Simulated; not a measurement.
# Ga3Ti3Co6, a composed functional: a self-consistent calculation at fixed positions

Program: an electronic-structure code (development build), plane waves with its own PAW datasets. The cell is a slab in vacuum. It was generated, and needn't be a real material.

## Input

Lengths are in Å, energies in eV and positions fractional. Keys for the starting density, mixing and convergence are left out.

```yaml
crystal:
  lattice:
    - [4.066921, 0.0, 0.0]
    - [-0.029292, -4.09583, 0.0]
    - [0.0, 0.0, 24.23053289]
  atoms:
    - { symbol: Ga, position: [0.647338, 0.391424, 0.41563155] }
    - { symbol: Ga, position: [0.101702, 0.89101, 0.53279343] }
    - { symbol: Ga, position: [0.605655, 0.384412, 0.64920293] }
    - { symbol: Ti, position: [0.13737, 0.845918, 0.41157974] }
    - { symbol: Ti, position: [0.671617, 0.339241, 0.53281244] }
    - { symbol: Ti, position: [0.158935, 0.880131, 0.64892177] }
    - { symbol: Co, position: [0.138661, 0.352082, 0.35079707] }
    - { symbol: Co, position: [0.626781, 0.875036, 0.47291759] }
    - { symbol: Co, position: [0.107037, 0.348391, 0.5935167] }
    - { symbol: Co, position: [0.656567, 0.860793, 0.357605] }
    - { symbol: Co, position: [0.128704, 0.370028, 0.4763168] }
    - { symbol: Co, position: [0.653756, 0.868887, 0.59149555] }
kpoints:
  mp_grid: { grid: [5, 5, 1], shift: [0.5, 0.5, 0.0] }
magnetization:
  spin_polarized: false
scf:
  occupations: { method: fermi_dirac }
  lower_state_search: "off"
hamiltonian:
  pseudopotentials: { kind: paw }
  xc: { exchange: r2scan, correlation: pbesol }
efield:
  axis: 3
  dipole_correction: true
basis:
  ecutwfc: 500
```

## Result

- Free energy: -49722.1265 eV per cell, -4143.5105 eV per atom (its zero depends on the PAW datasets)
- Energy extrapolated to zero smearing: -49721.9190 eV per cell
- Valence electrons: 177
- k-points at the start of the run: 13
- Spin: not polarised

Electrons near each atom are the smooth valence density's integral over a sphere (radii in Å: Ga 1.40, Ti 1.40, Co 1.39). The spheres may overlap, only waves up to 11 Å⁻¹ are summed, and the values aren't ionic charges.

| Atom | Electrons |
|---|---|
| Ga 1 | 12.54 |
| Ga 2 | 12.68 |
| Ga 3 | 12.27 |
| Ti 4 | 11.24 |
| Ti 5 | 11.42 |
| Ti 6 | 10.88 |
| Co 7 | 16.39 |
| Co 8 | 17.03 |
| Co 9 | 17.16 |
| Co 10 | 16.56 |
| Co 11 | 17.04 |
| Co 12 | 17.14 |

Long-wave Fourier components of the smooth valence density, as its integral over the cell times exp(-iG·r), in electrons:

| h k l | d, Å | Re | Im |
|---|---|---|---|
| 0 0 1 | 24.230 | -142 | -1.38 |
| 0 0 2 | 12.115 | 62.5 | 0.61 |
| 0 0 3 | 8.077 | 11.0 | 2.49 |
| 0 0 4 | 6.058 | -39.0 | -5.21 |
| 0 0 5 | 4.846 | 21.2 | 3.51 |
| 0 1 0 | 4.096 | 1.18 | -3.18 |
| 1 0 0 | 4.067 | 4.35 | 6.08 |
| 0 1 1 | 4.038 | -0.14 | 3.20 |
| 0 1 -1 | 4.038 | -3.81 | 0.97 |
| 0 0 6 | 4.038 | 11.8 | 4.48 |
| 1 0 1 | 4.011 | -4.17 | -6.90 |
| 1 0 -1 | 4.011 | -4.68 | -4.64 |
| 0 1 2 | 3.880 | 0.13 | -2.50 |
| 0 1 -2 | 3.880 | 6.73 | 2.52 |

This state isn't known to be the ground state.
